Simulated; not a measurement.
# In4Ru2, a composed functional: a self-consistent calculation at fixed positions

Program: an electronic-structure code (development build), plane waves with its own PAW datasets. The cell is a known structure type with other elements put in, at an estimated volume. It was generated, and needn't be a real material.

## Input

Lengths are in Å, energies in eV and positions fractional. Keys for the starting density, mixing and convergence are left out.

```yaml
crystal:
  lattice:
    - [-3.26149316, 3.26149316, 2.77767471]
    - [3.26149316, -3.26149316, 2.77767471]
    - [3.26149316, 3.26149316, -2.77767471]
  atoms:
    - { symbol: In, position: [0.658, 0.158, 0.816] }
    - { symbol: In, position: [0.158, 0.342, 0.5] }
    - { symbol: In, position: [0.342, 0.842, 0.184] }
    - { symbol: In, position: [0.842, 0.658, 0.5] }
    - { symbol: Ru, position: [0.25, 0.25, 0.0] }
    - { symbol: Ru, position: [0.75, 0.75, 0.0] }
kpoints:
  mp_grid: { grid: [4, 4, 4], shift: [0.0, 0.0, 0.0] }
magnetization:
  spin_polarized: false
scf:
  occupations: { method: fermi_dirac }
  lower_state_search: "off"
hamiltonian:
  pseudopotentials: { kind: paw }
  xc: { exchange: { rpw86: 0.82, b88: 0.18 }, correlation: pbe }
basis:
  ecutwfc: 420
```

## Result

- Free energy: -34396.3626 eV per cell, -5732.7271 eV per atom (its zero depends on the PAW datasets)
- Energy extrapolated to zero smearing: -34396.2848 eV per cell
- Valence electrons: 84
- k-points at the start of the run: 13
- Spin: not polarised

Electrons near each atom are the smooth valence density's integral over a sphere (radii in Å: In 1.40, Ru 1.40). The spheres may overlap, only waves up to 11 Å⁻¹ are summed, and the values aren't ionic charges.

| Atom | Electrons |
|---|---|
| In 1 | 11.56 |
| In 2 | 11.56 |
| In 3 | 11.56 |
| In 4 | 11.56 |
| Ru 5 | 15.14 |
| Ru 6 | 15.14 |

Long-wave Fourier components of the smooth valence density, as the integral over the cell of the density times exp(-iG·r), in electrons:

| h k l | d, Å | Re | Im |
|---|---|---|---|
| 0 0 1 | 4.612 | 13.7 | 0.00 |
| 1 -1 0 | 4.612 | 13.7 | 0.00 |
| 1 -1 -1 | 3.261 | 7.77 | 0.00 |
| 1 -1 1 | 3.261 | 7.77 | 0.00 |
| 1 1 -1 | 2.778 | 10.2 | 0.00 |
| 0 1 1 | 2.583 | 20.0 | 0.00 |
| 0 1 -2 | 2.583 | -20.0 | 0.00 |
| 1 0 1 | 2.583 | -20.0 | 0.00 |
| 1 0 -2 | 2.583 | 20.0 | 0.00 |
| 1 -2 0 | 2.583 | -20.0 | 0.00 |
| 1 -2 1 | 2.583 | 20.0 | 0.00 |
| 2 -1 0 | 2.583 | 20.0 | 0.00 |
| 2 -1 -1 | 2.583 | -20.0 | 0.00 |
| 0 2 -1 | 2.380 | -22.0 | 0.00 |

This state isn't known to be the ground state.
